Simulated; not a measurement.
# Er2Mn2, PBE: a self-consistent calculation at fixed positions

Program: an electronic-structure code (development build), plane waves with its own PAW datasets. The cell is a known structure type with other elements put in, at an estimated volume. It was generated, and needn't be a real material.

## Input

Lengths are in Å, energies in eV and positions fractional. Keys for the starting density, mixing and convergence are left out.

```yaml
crystal:
  lattice:
    - [2.02722162, 3.51124663, 0.0]
    - [-2.02722162, 3.51124663, 0.0]
    - [0.0, 0.0, 5.69389249]
  atoms:
    - { symbol: Er, position: [0.3333, 0.3334, 0.25], spin: 3.0 }
    - { symbol: Er, position: [0.6666, 0.6667, 0.75], spin: -3.0 }
    - { symbol: Mn, position: [0.0, 0.0, 0.0], spin: 4.5 }
    - { symbol: Mn, position: [0.0, 0.0, 0.5], spin: -4.5 }
kpoints:
  mp_grid: { grid: [5, 5, 3], shift: [0.0, 0.0, 0.5] }
magnetization:
  spin_polarized: true
scf:
  occupations: { method: gaussian, width: 0.213 }
hamiltonian:
  pseudopotentials: { kind: paw }
  xc: pbe
basis:
  ecutwfc: 420
```

## Result

- Free energy: -31969.6553 eV per cell, -7992.4138 eV per atom (its zero depends on the PAW datasets)
- Energy extrapolated to zero smearing: -31969.5572 eV per cell
- Valence electrons: 74
- k-points at the start of the run: 38
- Spin: collinear
- Total spin moment of the cell: about -10.6 μB

Electrons near each atom are the smooth valence density's integral over a sphere (radii in Å: Er 1.40, Mn 1.40). The spheres may overlap, only waves up to 11 Å⁻¹ are summed, and the values aren't ionic charges. The spin moments are the program's own, from other spheres that don't overlap.

| Atom | Electrons | Spin moment, μB |
|---|---|---|
| Er 1 | 20.16 | -2.57 |
| Er 2 | 20.16 | -2.57 |
| Mn 3 | 14.52 | -2.79 |
| Mn 4 | 14.52 | -2.79 |

Long-wave Fourier components of the smooth valence density, as its integral over the cell times exp(-iG·r), in electrons:

| h k l | d, Å | Re | Im |
|---|---|---|---|
| 0 1 0 | 3.511 | 6.85 | 0.01 |
| 1 0 0 | 3.511 | 6.85 | -0.01 |
| 1 1 0 | 3.511 | 6.86 | 0.00 |
| 0 1 1 | 2.989 | -24.9 | 0.01 |
| 0 1 -1 | 2.989 | 24.9 | -0.01 |
| 1 0 1 | 2.989 | -24.9 | -0.01 |
| 1 0 -1 | 2.989 | 24.9 | 0.01 |
| 1 1 1 | 2.989 | 24.9 | 0.00 |
| 1 1 -1 | 2.989 | -24.9 | 0.00 |
| 0 0 2 | 2.847 | -7.96 | 0.00 |
| 0 1 2 | 2.211 | 27.8 | 0.00 |
| 0 1 -2 | 2.211 | 27.8 | 0.00 |
| 1 0 2 | 2.211 | 27.8 | 0.00 |
| 1 0 -2 | 2.211 | 27.8 | 0.00 |

This state isn't known to be the ground state. An open f shell has many self-consistent states, and a run often ends in a higher one.
